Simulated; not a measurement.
# Ge2Hf2S2Si2Se2Zr2, a composed functional: a self-consistent calculation at fixed positions

Program: an electronic-structure code (development build), plane waves with its own PAW datasets. The cell is a stack of two films. It was generated, and needn't be a real material.

## Input

Lengths are in Å, energies in eV and positions fractional. Keys for the starting density, mixing and convergence are left out.

```yaml
crystal:
  lattice:
    - [3.591951, -0.000862, -0.016427]
    - [-0.001943, 8.126165, 2.2e-05]
    - [-0.035131, 2.1e-05, 7.757321]
  atoms:
    - { symbol: Ge, position: [0.360367, 0.514174, 0.089049] }
    - { symbol: Ge, position: [0.815084, 0.511953, 0.307736] }
    - { symbol: Hf, position: [0.805315, 0.819477, 0.127697] }
    - { symbol: Hf, position: [0.297297, 0.235792, 0.315866] }
    - { symbol: S, position: [0.796394, 0.182255, 0.083832] }
    - { symbol: S, position: [0.380876, 0.897975, 0.363488] }
    - { symbol: Si, position: [0.573193, 0.401841, 0.864823] }
    - { symbol: Si, position: [0.17924, 0.402103, 0.58345] }
    - { symbol: Se, position: [0.711709, 0.045702, 0.589624] }
    - { symbol: Se, position: [0.119471, 0.780379, 0.863781] }
    - { symbol: Zr, position: [0.571601, 0.708072, 0.620036] }
    - { symbol: Zr, position: [0.010494, 0.158845, 0.824238] }
kpoints:
  mp_grid: { grid: [5, 3, 3], shift: [0.0, 0.5, 0.0] }
magnetization:
  spin_polarized: false
scf:
  occupations: { method: fermi_dirac, width: 0.1029 }
  lower_state_search: "off"
hamiltonian:
  pseudopotentials: { kind: paw }
  xc: { exchange: { pbe: 0.37, rpw86: 0.63 }, correlation: pbe }
basis:
  ecutwfc: 420
```

## Result

- Free energy: -62670.3239 eV per cell, -5222.5270 eV per atom (its zero depends on the PAW datasets)
- Energy extrapolated to zero smearing: -62670.2460 eV per cell
- Valence electrons: 156
- k-points at the start of the run: 23
- Spin: not polarised

Electrons near each atom are the smooth valence density's integral over a sphere (radii in Å: Ge 1.40, Hf 1.40, S 1.32, Si 1.40, Se 1.40, Zr 1.40). The spheres may overlap, only waves up to 11 Å⁻¹ are summed, and the values aren't ionic charges.

| Atom | Electrons |
|---|---|
| Ge 1 | 13.40 |
| Ge 2 | 13.19 |
| Hf 3 | 24.01 |
| Hf 4 | 24.03 |
| S 5 | 5.77 |
| S 6 | 5.56 |
| Si 7 | 3.70 |
| Si 8 | 3.38 |
| Se 9 | 15.40 |
| Se 10 | 15.38 |
| Zr 11 | 10.02 |
| Zr 12 | 10.63 |

Long-wave Fourier components of the smooth valence density, as its integral over the cell times exp(-iG·r), in electrons:

| h k l | d, Å | Re | Im |
|---|---|---|---|
| 0 1 0 | 8.126 | 7.40 | 6.16 |
| 0 0 1 | 7.757 | 8.10 | -25.2 |
| 0 1 1 | 5.611 | -15.9 | 35.7 |
| 0 1 -1 | 5.611 | 3.70 | 6.18 |
| 0 2 0 | 4.063 | -22.4 | -0.34 |
| 0 0 2 | 3.878 | -16.3 | -7.51 |
| 0 2 1 | 3.599 | 1.22 | 16.1 |
| 0 2 -1 | 3.599 | -24.0 | 12.0 |
| 1 0 0 | 3.592 | 2.83 | 7.51 |
| 0 1 2 | 3.500 | 27.7 | 4.36 |
| 0 1 -2 | 3.500 | -20.0 | 17.1 |
| 1 -1 0 | 3.286 | 29.6 | 5.79 |
| 1 1 0 | 3.285 | -13.9 | 19.5 |
| 1 0 -1 | 3.271 | 16.2 | -9.85 |

This state isn't known to be the ground state.
